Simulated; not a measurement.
# VF3K, r2SCANh: a self-consistent calculation at fixed positions

Program: an electronic-structure code (development build), plane waves with its own PAW datasets. The cell matches entry 4344527 of the Crystallography Open Database, at 1.005 times its volume per atom.

## Input

Lengths are in Å, energies in eV and positions fractional. Keys for the starting density, mixing and convergence are left out.

```yaml
crystal:
  lattice:
    - [4.13741, 0.0, 0.0]
    - [0.0, 4.13741, 0.0]
    - [0.0, 0.0, 4.13741]
  atoms:
    - { symbol: V, position: [0.5, 0.5, 0.5], spin: 2.0 }
    - { symbol: F, position: [0.5, 0.5, 0.0], spin: 0.0 }
    - { symbol: F, position: [0.0, 0.5, 0.5], spin: 0.0 }
    - { symbol: F, position: [0.5, 0.0, 0.5], spin: 0.0 }
    - { symbol: K, position: [0.0, 0.0, 0.0], spin: 0.0 }
kpoints:
  mp_grid: { grid: [3, 3, 3], shift: [0, 0, 0] }
magnetization:
  spin_polarized: true
scf:
  occupations: { method: fermi_dirac, width: 0.0567 }
hamiltonian:
  pseudopotentials: { kind: paw }
  xc: r2scanh
basis:
  ecutwfc: 500
```

## Result

The hybrid ran on the mesh above. Its free energy and density were then corrected to a 4×4×4 mesh, by adding the change that an r2SCAN run showed between the two meshes.

- Free energy: -6894.7441 eV per cell, -1378.9488 eV per atom (its zero depends on the PAW datasets)
- Valence electrons: 43
- k-points at the start of the run: 4
- Spin: collinear
- Total spin moment of the cell: about 3.0 μB

Electrons near each atom are the smooth valence density's integral over a sphere (radii in Å: V 1.40, F 0.96, K 1.40). The spheres may overlap, only waves up to 11 Å⁻¹ are summed, and the values aren't ionic charges. The spin moments are the program's own, from other spheres that don't overlap.

| Atom | Electrons | Spin moment, μB |
|---|---|---|
| V 1 | 12.31 | 2.27 |
| F 2 | 6.78 | 0.03 |
| F 3 | 6.78 | 0.03 |
| F 4 | 6.78 | 0.03 |
| K 5 | 7.82 | 0.00 |

Long-wave Fourier components of the smooth valence density, as its integral over the cell times exp(-iG·r), in electrons:

| h k l | d, Å | Re | Im |
|---|---|---|---|
| 0 0 1 | 4.137 | -9.88 | 0.00 |
| 0 1 0 | 4.137 | -9.88 | 0.00 |
| 1 0 0 | 4.137 | -9.88 | 0.00 |
| 0 1 1 | 2.926 | 7.70 | 0.00 |
| 0 1 -1 | 2.926 | 7.70 | 0.00 |
| 1 0 1 | 2.926 | 7.70 | 0.00 |
| 1 0 -1 | 2.926 | 7.70 | 0.00 |
| 1 1 0 | 2.926 | 7.70 | 0.00 |
| 1 -1 0 | 2.926 | 7.70 | 0.00 |
| 1 1 1 | 2.389 | 11.1 | 0.00 |
| 1 1 -1 | 2.389 | 11.1 | 0.00 |
| 1 -1 1 | 2.389 | 11.1 | 0.00 |
| 1 -1 -1 | 2.389 | 11.1 | 0.00 |
| 0 0 2 | 2.069 | 21.7 | 0.00 |

This state isn't known to be the ground state. A hybrid can settle in a wrong state on a partly filled d or f shell, so these values are doubtful.
